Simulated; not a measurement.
# Bi2Y6Fe, a composed functional: a self-consistent calculation at fixed positions

Program: an electronic-structure code (development build), plane waves with its own PAW datasets. The cell is a known structure type with other elements put in, at an estimated volume. It was generated, and needn't be a real material.

## Input

Lengths are in Å, energies in eV and positions fractional. Keys for the starting density, mixing and convergence are left out.

```yaml
crystal:
  lattice:
    - [4.109141, 7.11724, 0.0]
    - [-4.109141, 7.11724, 0.0]
    - [0.0, 0.0, 4.169067]
  atoms:
    - { symbol: Bi, position: [0.3333, 0.3334, 0.5] }
    - { symbol: Bi, position: [0.6667, 0.6666, 0.5] }
    - { symbol: "Y", position: [0.23822, 0.76178, 0.5] }
    - { symbol: "Y", position: [0.76178, 0.0, 0.5] }
    - { symbol: "Y", position: [0.0, 0.23822, 0.5] }
    - { symbol: "Y", position: [0.59838, 0.40162, 0.0] }
    - { symbol: "Y", position: [0.40162, 0.0, 0.0] }
    - { symbol: "Y", position: [0.0, 0.59838, 0.0] }
    - { symbol: Fe, position: [0.0, 0.0, 0.0] }
kpoints:
  mp_grid: { grid: [3, 3, 4], shift: [0.0, 0.0, 0.5] }
magnetization:
  spin_polarized: false
scf:
  occupations: { method: fermi_dirac }
  lower_state_search: "off"
hamiltonian:
  pseudopotentials: { kind: paw }
  xc: { exchange: { b88: 0.59, pbe: 0.41 }, correlation: lyp }
basis:
  ecutwfc: 420
```

## Result

- Free energy: -52436.4188 eV per cell, -5826.2688 eV per atom (its zero depends on the PAW datasets)
- Energy extrapolated to zero smearing: -52436.2487 eV per cell
- Valence electrons: 112
- k-points at the start of the run: 8
- Spin: not polarised

Electrons near each atom are the smooth valence density's integral over a sphere (radii in Å: Bi 1.40, Y 1.40, Fe 1.40). The spheres may overlap, only waves up to 11 Å⁻¹ are summed, and the values aren't ionic charges.

| Atom | Electrons |
|---|---|
| Bi 1 | 13.12 |
| Bi 2 | 13.12 |
| Y 3 | 8.97 |
| Y 4 | 8.97 |
| Y 5 | 8.97 |
| Y 6 | 8.88 |
| Y 7 | 8.88 |
| Y 8 | 8.88 |
| Fe 9 | 15.59 |

Long-wave Fourier components of the smooth valence density, as its integral over the cell times exp(-iG·r), in electrons:

| h k l | d, Å | Re | Im |
|---|---|---|---|
| 0 1 0 | 7.117 | 6.78 | 0.00 |
| 1 1 0 | 7.117 | 6.80 | 0.00 |
| 1 0 0 | 7.117 | 6.80 | 0.00 |
| 0 0 1 | 4.169 | -7.69 | 0.00 |
| 1 2 0 | 4.109 | 19.1 | -1.78 |
| 1 -1 0 | 4.109 | 19.1 | -1.78 |
| 2 1 0 | 4.109 | 19.1 | 1.78 |
| 0 1 1 | 3.597 | 10.9 | 0.00 |
| 0 1 -1 | 3.597 | 10.9 | 0.00 |
| 1 0 1 | 3.597 | 10.9 | 0.00 |
| 1 0 -1 | 3.597 | 10.9 | 0.00 |
| 1 1 1 | 3.597 | 10.9 | 0.00 |
| 1 1 -1 | 3.597 | 10.9 | 0.00 |
| 0 2 0 | 3.559 | 7.33 | 0.00 |

This state isn't known to be the ground state.
